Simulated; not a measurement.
# Co2TiSn, LDA: a self-consistent calculation at fixed positions

Program: an electronic-structure code (development build), plane waves with its own PAW datasets. The cell is a known structure type with other elements put in, at an estimated volume, with no exact symmetry. It was generated, and needn't be a real material.

## Input

Lengths are in Å, energies in eV and positions fractional. Keys for the starting density, mixing and convergence are left out.

```yaml
crystal:
  lattice:
    - [-0.034763, 2.991736, 3.015459]
    - [3.02549, -0.014216, 2.994912]
    - [3.050645, 2.996345, -0.039372]
  atoms:
    - { symbol: Co, position: [0.244303, 0.24676, 0.262278], spin: 2.22, spin_axis: [0.0, 0.0, 1.0] }
    - { symbol: Co, position: [0.735825, 0.76207, 0.754922], spin: 2.22, spin_axis: [0.70776, 0.0, 0.70646] }
    - { symbol: Ti, position: [0.492125, 0.501599, 0.516289] }
    - { symbol: Sn, position: [0.981422, 0.995974, 0.024879] }
kpoints:
  mp_grid: { grid: [5, 5, 5], shift: [0.5, 0.5, 0.0] }
magnetization:
  noncollinear: true
  spin_orbit: false
scf:
  occupations: { method: fermi_dirac, width: 0.0674 }
hamiltonian:
  pseudopotentials: { kind: paw }
  xc: lda
basis:
  ecutwfc: 420
```

## Result

The moments were held by a constraint that the input above leaves out: spin_locking {"lock_directions": true}.

- Free energy: -18456.9335 eV per cell, -4614.2334 eV per atom (its zero depends on the PAW datasets)
- Energy extrapolated to zero smearing: -18456.9010 eV per cell
- Valence electrons: 60
- k-points at the start of the run: 63
- Spin: spinor wavefunctions
- Total spin moment of the cell: about (0.4, 0.0, 1.0) μB

Electrons near each atom are the smooth valence density's integral over a sphere (radii in Å: Co 1.39, Ti 1.40, Sn 1.40). The spheres may overlap, only waves up to 11 Å⁻¹ are summed, and the values aren't ionic charges. The spin moments are the program's own, under a smooth weight round each atom that overlaps its neighbours', so an atom can show some of a neighbour's spin and they needn't add up to the total.

| Atom | Electrons | Spin moment (x, y, z), μB |
|---|---|---|
| Co 1 | 16.89 | 0.00, 0.00, 0.59 |
| Co 2 | 16.90 | 0.41, 0.00, 0.41 |
| Ti 3 | 11.15 | 0.00, 0.00, -0.01 |
| Sn 4 | 12.73 | 0.00, 0.00, 0.01 |

Long-wave Fourier components of the smooth valence density, as the integral over the cell of the density times exp(-iG·r), in electrons:

| h k l | d, Å | Re | Im |
|---|---|---|---|
| 0 0 1 | 3.522 | 0.36 | -0.57 |
| 1 0 0 | 3.514 | 0.28 | 0.63 |
| 0 1 0 | 3.483 | 2.36 | 0.28 |
| 1 1 1 | 3.461 | 1.11 | 0.38 |
| 0 1 1 | 3.055 | -9.87 | 0.16 |
| 1 1 0 | 3.024 | -9.92 | 0.58 |
| 1 0 1 | 3.001 | -9.84 | -0.93 |
| 1 0 -1 | 2.171 | 31.1 | 4.73 |
| 1 -1 0 | 2.144 | 31.0 | 2.65 |
| 1 1 2 | 2.137 | 30.9 | -3.29 |
| 0 1 -1 | 2.137 | 30.9 | 2.03 |
| 1 2 1 | 2.128 | 30.9 | -1.26 |
| 2 1 1 | 2.124 | 30.8 | 1.37 |
| 1 -1 -1 | 1.848 | 1.18 | 0.58 |
